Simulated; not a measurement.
# TbSe, PBE: a self-consistent calculation at fixed positions

Program: an electronic-structure code (development build), plane waves with its own PAW datasets. The cell is a known structure type with other elements put in, at an estimated volume. It was generated, and needn't be a real material.

## Input

Lengths are in Å, energies in eV and positions fractional. Keys for the starting density, mixing and convergence are left out.

```yaml
crystal:
  lattice:
    - [0.0, 2.967044, 2.967044]
    - [2.967044, 0.0, 2.967044]
    - [2.967044, 2.967044, 0.0]
  atoms:
    - { symbol: Tb, position: [0.0, 0.0, 0.0] }
    - { symbol: Se, position: [0.5, 0.5, 0.5] }
kpoints:
  mp_grid: { grid: [5, 5, 5], shift: [0.0, 0.0, 0.0] }
magnetization:
  spin_polarized: false
scf:
  occupations: { method: gaussian, width: 0.0112 }
  lower_state_search: "off"
hamiltonian:
  pseudopotentials: { kind: paw }
  xc: pbe
basis:
  ecutwfc: 420
```

## Result

- Free energy: -15411.3375 eV per cell, -7705.6688 eV per atom (its zero depends on the PAW datasets)
- Energy extrapolated to zero smearing: -15411.3362 eV per cell
- Valence electrons: 35
- k-points at the start of the run: 10
- Spin: not polarised

Electrons near each atom are the smooth valence density's integral over a sphere (radii in Å: Tb 1.40, Se 1.40). The spheres may overlap, only waves up to 11 Å⁻¹ are summed, and the values aren't ionic charges.

| Atom | Electrons |
|---|---|
| Tb 1 | 16.83 |
| Se 2 | 15.18 |

Long-wave Fourier components of the smooth valence density, as its integral over the cell times exp(-iG·r), in electrons:

| h k l | d, Å | Re | Im |
|---|---|---|---|
| 0 1 0 | 3.426 | 0.95 | 0.00 |
| 1 0 0 | 3.426 | 0.95 | 0.00 |
| 1 1 1 | 3.426 | 0.95 | 0.00 |
| 0 0 1 | 3.426 | 0.95 | 0.00 |
| 0 1 1 | 2.967 | 22.4 | 0.00 |
| 1 0 1 | 2.967 | 22.4 | 0.00 |
| 1 1 0 | 2.967 | 22.4 | 0.00 |
| 1 2 1 | 2.098 | 16.4 | 0.00 |
| 2 1 1 | 2.098 | 16.4 | 0.00 |
| 0 1 -1 | 2.098 | 16.4 | 0.00 |
| 1 0 -1 | 2.098 | 16.4 | 0.00 |
| 1 1 2 | 2.098 | 16.4 | 0.00 |
| 1 -1 0 | 2.098 | 16.4 | 0.00 |
| 1 2 2 | 1.789 | -0.25 | 0.00 |

A later search on this cell and these settings reached a state 27 meV per atom lower, so the state above isn't the ground state.
